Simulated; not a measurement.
# Cs2Cr2Br6, PBE with spin-orbit coupling: a self-consistent calculation at fixed positions

Program: an electronic-structure code (development build), plane waves with its own PAW datasets. The cell is a known structure type with other elements put in, then strained and with its atoms displaced. It was generated, and needn't be a real material.

## Input

Lengths are in Å, energies in eV and positions fractional. Keys for the starting density, mixing and convergence are left out.

```yaml
crystal:
  lattice:
    - [3.653181, 6.296736, 0.155654]
    - [-3.839776, 6.404466, 0.090266]
    - [0.056088, 0.121788, 6.311167]
  atoms:
    - { symbol: Cs, position: [0.337485, 0.327523, 0.747471] }
    - { symbol: Cs, position: [0.665423, 0.673039, 0.258205] }
    - { symbol: Cr, position: [0.994421, 0.982918, 0.003439] }
    - { symbol: Cr, position: [0.991773, 0.005633, 0.499143] }
    - { symbol: Br, position: [0.151831, 0.697934, 0.278102] }
    - { symbol: Br, position: [0.331543, 0.835208, 0.78279] }
    - { symbol: Br, position: [0.166275, 0.149383, 0.255718] }
    - { symbol: Br, position: [0.847826, 0.319072, 0.776209] }
    - { symbol: Br, position: [0.691042, 0.169038, 0.278434] }
    - { symbol: Br, position: [0.840696, 0.835871, 0.772957] }
kpoints:
  mp_grid: { grid: [3, 3, 3], shift: [0.5, 0.5, 0.0] }
magnetization:
  noncollinear: true
  spin_orbit: true
scf:
  occupations: { method: fermi_dirac }
hamiltonian:
  pseudopotentials: { kind: paw_fr }
  xc: pbe
basis:
  ecutwfc: 420
```

## Result

- Free energy: -34815.1420 eV per cell, -3481.5142 eV per atom (its zero depends on the PAW datasets)
- Energy extrapolated to zero smearing: -34814.9071 eV per cell
- Valence electrons: 88
- k-points at the start of the run: 14
- Spin: spinor wavefunctions, with every site's spin moment under 0.01 μB

Electrons near each atom are the smooth valence density's integral over a sphere (radii in Å: Cs 1.40, Cr 1.40, Br 1.40). The spheres may overlap, only waves up to 11 Å⁻¹ are summed, and the values aren't ionic charges.

| Atom | Electrons |
|---|---|
| Cs 1 | 6.69 |
| Cs 2 | 6.69 |
| Cr 3 | 13.23 |
| Cr 4 | 13.25 |
| Br 5 | 6.17 |
| Br 6 | 6.11 |
| Br 7 | 6.13 |
| Br 8 | 6.10 |
| Br 9 | 6.17 |
| Br 10 | 6.15 |

Long-wave Fourier components of the smooth valence density, as its integral over the cell times exp(-iG·r), in electrons:

| h k l | d, Å | Re | Im |
|---|---|---|---|
| 0 1 0 | 6.535 | 26.8 | 1.37 |
| 1 0 0 | 6.368 | 26.0 | 1.37 |
| 1 1 0 | 6.345 | 26.0 | 0.99 |
| 0 0 1 | 6.307 | 0.26 | -0.37 |
| 1 1 1 | 4.563 | -2.43 | -1.95 |
| 1 0 1 | 4.562 | 2.07 | -0.80 |
| 0 1 1 | 4.547 | 2.52 | 1.18 |
| 0 1 -1 | 4.529 | -1.75 | 3.42 |
| 1 0 -1 | 4.404 | -1.46 | 0.91 |
| 1 1 -1 | 4.388 | 1.69 | 0.93 |
| 1 -1 0 | 3.745 | 21.8 | -0.40 |
| 1 2 0 | 3.731 | 21.5 | 1.86 |
| 2 1 0 | 3.637 | 21.3 | 3.21 |
| 0 2 0 | 3.268 | 4.85 | 1.81 |

A later search on this cell and these settings reached a state 265 meV per atom lower, so the state above isn't the ground state.
